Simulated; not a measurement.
# Si2Ni2Ho, a composed functional: a self-consistent calculation at fixed positions

Program: an electronic-structure code (development build), plane waves with its own PAW datasets. The cell is disordered. It was generated, and needn't be a real material.

## Input

Lengths are in Å, energies in eV and positions fractional. Keys for the starting density, mixing and convergence are left out.

```yaml
crystal:
  lattice:
    - [3.907567, 0.554515, -2.88393]
    - [0.682247, 4.643046, 0.94266]
    - [0.90198, -0.426188, 3.871995]
  atoms:
    - { symbol: Si, position: [0.055396, 0.530205, 0.147857] }
    - { symbol: Si, position: [0.586019, 0.484583, 0.187049] }
    - { symbol: Ni, position: [0.703956, 0.937487, 0.900553] }
    - { symbol: Ni, position: [0.971791, 0.771079, 0.562557] }
    - { symbol: Ho, position: [0.296641, 0.014112, 0.182179] }
kpoints:
  mp_grid: { grid: [4, 4, 5], shift: [0.0, 0.0, 0.5] }
magnetization:
  spin_polarized: false
scf:
  occupations: { method: fermi_dirac }
  lower_state_search: standard
hamiltonian:
  pseudopotentials: { kind: paw }
  xc: { exchange: r2scan, correlation: pbe }
basis:
  ecutwfc: 500
```

## Result

- Free energy: -24292.1781 eV per cell, -4858.4356 eV per atom (its zero depends on the PAW datasets)
- Energy extrapolated to zero smearing: -24291.9846 eV per cell
- Valence electrons: 65
- k-points at the start of the run: 42
- Spin: not polarised

Electrons near each atom are the smooth valence density's integral over a sphere (radii in Å: Si 1.40, Ni 1.38, Ho 1.40). The spheres may overlap, only waves up to 11 Å⁻¹ are summed, and the values aren't ionic charges.

| Atom | Electrons |
|---|---|
| Si 1 | 3.85 |
| Si 2 | 3.32 |
| Ni 3 | 17.82 |
| Ni 4 | 17.91 |
| Ho 5 | 19.20 |

Long-wave Fourier components of the smooth valence density, as the integral over the cell of the density times exp(-iG·r), in electrons:

| h k l | d, Å | Re | Im |
|---|---|---|---|
| 0 1 0 | 4.682 | 29.0 | 20.6 |
| 1 0 0 | 4.407 | 6.38 | 2.23 |
| 1 0 -1 | 3.639 | 4.01 | -4.12 |
| 0 0 1 | 3.600 | 6.23 | -2.41 |
| 1 1 0 | 3.525 | -15.4 | 12.3 |
| 0 1 1 | 3.138 | 3.81 | -11.2 |
| 1 -1 0 | 2.965 | 2.60 | -12.9 |
| 1 -1 -1 | 2.929 | 11.1 | 12.3 |
| 1 1 -1 | 2.820 | 13.6 | -7.95 |
| 0 1 -1 | 2.635 | 21.2 | -5.52 |
| 2 0 -1 | 2.378 | -29.4 | -13.4 |
| 1 0 1 | 2.345 | -31.7 | 8.25 |
| 0 2 0 | 2.341 | 8.23 | 9.55 |
| 1 1 1 | 2.297 | -26.1 | -8.33 |

This state isn't known to be the ground state. Spin polarisation was switched off, and a magnetic state may lie much lower.
